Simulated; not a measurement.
# Ho2Ga4, PBE: a self-consistent calculation at fixed positions

Program: an electronic-structure code (development build), plane waves with its own PAW datasets. The cell is a slab in vacuum. It was generated, and needn't be a real material.

## Input

Lengths are in Å, energies in eV and positions fractional. Keys for the starting density, mixing and convergence are left out.

```yaml
crystal:
  lattice:
    - [4.098639, 0.0, 0.0]
    - [0.040658, 3.930544, 0.0]
    - [0.0, 0.0, 23.00832672]
  atoms:
    - { symbol: Ho, position: [0.868709, 0.96794, 0.36943147], spin: 4.0 }
    - { symbol: Ho, position: [0.404993, 0.035851, 0.51962704], spin: -4.0 }
    - { symbol: Ga, position: [0.421024, 0.47416, 0.4241486] }
    - { symbol: Ga, position: [0.911513, 0.5014, 0.58137013] }
    - { symbol: Ga, position: [0.926924, 0.510656, 0.47686983] }
    - { symbol: Ga, position: [0.414851, 0.563874, 0.63056853] }
kpoints:
  mp_grid: { grid: [5, 5, 1], shift: [0.0, 0.5, 0.0] }
magnetization:
  spin_polarized: true
scf:
  occupations: { method: fermi_dirac, width: 0.0335 }
hamiltonian:
  pseudopotentials: { kind: paw }
  xc: pbe
efield:
  axis: 3
  dipole_correction: true
basis:
  ecutwfc: 420
```

## Result

- Free energy: -37770.7176 eV per cell, -6295.1196 eV per atom (its zero depends on the PAW datasets)
- Energy extrapolated to zero smearing: -37770.6970 eV per cell
- Valence electrons: 94
- k-points at the start of the run: 13
- Spin: collinear
- Total spin moment of the cell: about -0.4 μB

Electrons near each atom are the smooth valence density's integral over a sphere (radii in Å: Ho 1.40, Ga 1.40). The spheres may overlap, only waves up to 11 Å⁻¹ are summed, and the values aren't ionic charges. The spin moments are the program's own, from other spheres that don't overlap.

| Atom | Electrons | Spin moment, μB |
|---|---|---|
| Ho 1 | 18.83 | 3.40 |
| Ho 2 | 18.96 | -3.61 |
| Ga 3 | 12.29 | -0.01 |
| Ga 4 | 12.26 | -0.01 |
| Ga 5 | 12.39 | 0.00 |
| Ga 6 | 11.94 | -0.02 |

Long-wave Fourier components of the smooth valence density, as its integral over the cell times exp(-iG·r), in electrons:

| h k l | d, Å | Re | Im |
|---|---|---|---|
| 0 0 1 | 23.008 | -79.1 | -4.66 |
| 0 0 2 | 11.504 | 43.3 | 5.80 |
| 0 0 3 | 7.669 | -6.83 | -2.69 |
| 0 0 4 | 5.752 | -12.9 | -2.34 |
| 0 0 5 | 4.602 | 11.2 | 5.89 |
| 1 0 0 | 4.098 | -2.33 | 2.59 |
| 1 0 1 | 4.035 | 12.1 | -9.14 |
| 1 0 -1 | 4.035 | -6.13 | 8.25 |
| 0 1 0 | 3.930 | -9.58 | 2.72 |
| 0 1 1 | 3.874 | 8.01 | -15.6 |
| 0 1 -1 | 3.874 | 9.86 | 14.3 |
| 1 0 2 | 3.861 | -15.9 | 5.61 |
| 1 0 -2 | 3.861 | 6.91 | -14.7 |
| 0 0 6 | 3.835 | 3.35 | -5.95 |

This state isn't known to be the ground state. An open f shell has many self-consistent states, and a run often ends in a higher one.
